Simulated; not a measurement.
# CuF2H2, a composed functional: a self-consistent calculation at fixed positions

Program: an electronic-structure code (development build), plane waves with its own PAW datasets. The cell is a known structure type with other elements put in, at an estimated volume. It was generated, and needn't be a real material.

## Input

Lengths are in Å, energies in eV and positions fractional. Keys for the starting density, mixing and convergence are left out.

```yaml
crystal:
  lattice:
    - [3.23188146, 0.0, 0.0]
    - [-1.61594123, 2.79889194, 0.0]
    - [0.0, 0.0, 4.87094363]
  atoms:
    - { symbol: Cu, position: [0.0, 0.0, 0.0] }
    - { symbol: F, position: [0.3333, 0.6667, 0.7806] }
    - { symbol: F, position: [0.6667, 0.3333, 0.2194] }
    - { symbol: H, position: [0.3569, 0.6431, 0.5805] }
    - { symbol: H, position: [0.6431, 0.3569, 0.4195] }
kpoints:
  mp_grid: { grid: [4, 4, 3], shift: [0, 0, 0] }
magnetization:
  spin_polarized: false
scf:
  occupations: { method: fermi_dirac }
hamiltonian:
  pseudopotentials: { kind: paw }
  xc:
    exchange: pbe
    correlation: pbe
    exx: { coeff: 0.415, omega: 0.335 }
basis:
  ecutwfc: 420
```

## Result

The hybrid ran on the mesh above. Its free energy and density were then corrected to a 6×6×4 mesh, by adding the change that a PBE run showed between the two meshes.

- Free energy: -8267.7424 eV per cell, -1653.5485 eV per atom (its zero depends on the PAW datasets)
- Valence electrons: 35
- k-points at the start of the run: 17
- Spin: not polarised

Electrons near each atom are the smooth valence density's integral over a sphere (radii in Å: Cu 1.40, F 0.96, H 0.66). The spheres may overlap, only waves up to 11 Å⁻¹ are summed, and the values aren't ionic charges.

| Atom | Electrons |
|---|---|
| Cu 1 | 18.48 |
| F 2 | 6.90 |
| F 3 | 6.90 |
| H 4 | 0.98 |
| H 5 | 0.98 |

Long-wave Fourier components of the smooth valence density, as its integral over the cell times exp(-iG·r), in electrons:

| h k l | d, Å | Re | Im |
|---|---|---|---|
| 0 0 1 | 4.871 | 18.1 | 0.00 |
| 1 -1 0 | 2.799 | 8.89 | 0.00 |
| 1 0 0 | 2.799 | 8.51 | 0.00 |
| 0 1 0 | 2.799 | 8.51 | 0.00 |
| 0 0 2 | 2.436 | 4.76 | 0.00 |
| 1 -1 1 | 2.427 | 4.05 | 0.00 |
| 1 -1 -1 | 2.427 | 21.0 | 0.00 |
| 0 1 1 | 2.427 | 4.38 | 0.00 |
| 0 1 -1 | 2.427 | 21.1 | 0.00 |
| 1 0 1 | 2.427 | 21.1 | 0.00 |
| 1 0 -1 | 2.427 | 4.38 | 0.00 |
| 1 -1 2 | 1.837 | 12.3 | 0.00 |
| 1 -1 -2 | 1.837 | 16.1 | 0.00 |
| 0 1 2 | 1.837 | 12.2 | 0.00 |

This state isn't known to be the ground state.
